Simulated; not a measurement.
# Ti2I2, r2SCAN: a self-consistent calculation at fixed positions

Program: an electronic-structure code (development build), plane waves with its own PAW datasets. The cell is a known structure type with other elements put in, at an estimated volume. It was generated, and needn't be a real material.

## Input

Lengths are in Å, energies in eV and positions fractional. Keys for the starting density, mixing and convergence are left out.

```yaml
crystal:
  lattice:
    - [3.815736, 0.0, 0.0]
    - [-1.907868, 3.304528, 0.0]
    - [0.0, 0.0, 7.469661]
  atoms:
    - { symbol: Ti, position: [0.3333, 0.6667, 0.25] }
    - { symbol: Ti, position: [0.6666, 0.3333, 0.75] }
    - { symbol: I, position: [0.0, 0.0, 0.0] }
    - { symbol: I, position: [0.0, 0.0, 0.5] }
kpoints:
  mp_grid: { grid: [5, 5, 3], shift: [0.0, 0.0, 0.5] }
magnetization:
  spin_polarized: false
scf:
  occupations: { method: fermi_dirac }
  lower_state_search: "off"
hamiltonian:
  pseudopotentials: { kind: paw }
  xc: r2scan
basis:
  ecutwfc: 500
```

## Result

- Free energy: -20063.6475 eV per cell, -5015.9119 eV per atom (its zero depends on the PAW datasets)
- Energy extrapolated to zero smearing: -20063.5256 eV per cell
- Valence electrons: 58
- k-points at the start of the run: 18
- Spin: not polarised

Electrons near each atom are the smooth valence density's integral over a sphere (radii in Å: Ti 1.40, I 1.40). The spheres may overlap, only waves up to 11 Å⁻¹ are summed, and the values aren't ionic charges.

| Atom | Electrons |
|---|---|
| Ti 1 | 10.74 |
| Ti 2 | 10.74 |
| I 3 | 15.25 |
| I 4 | 15.25 |

Long-wave Fourier components of the smooth valence density, as its integral over the cell times exp(-iG·r), in electrons:

| h k l | d, Å | Re | Im |
|---|---|---|---|
| 0 0 2 | 3.735 | 6.66 | 0.00 |
| 0 1 0 | 3.304 | 13.9 | 0.00 |
| 1 0 0 | 3.304 | 13.9 | 0.00 |
| 1 -1 0 | 3.304 | 13.9 | 0.00 |
| 0 1 1 | 3.022 | 12.6 | 0.00 |
| 0 1 -1 | 3.022 | -12.6 | 0.00 |
| 1 0 1 | 3.022 | -12.6 | 0.00 |
| 1 0 -1 | 3.022 | 12.6 | 0.00 |
| 1 -1 1 | 3.022 | 12.6 | 0.00 |
| 1 -1 -1 | 3.022 | -12.6 | 0.00 |
| 0 1 2 | 2.475 | 22.9 | 0.00 |
| 0 1 -2 | 2.475 | 22.9 | 0.00 |
| 1 0 2 | 2.475 | 22.9 | 0.00 |
| 1 0 -2 | 2.475 | 22.9 | 0.00 |

This state isn't known to be the ground state.
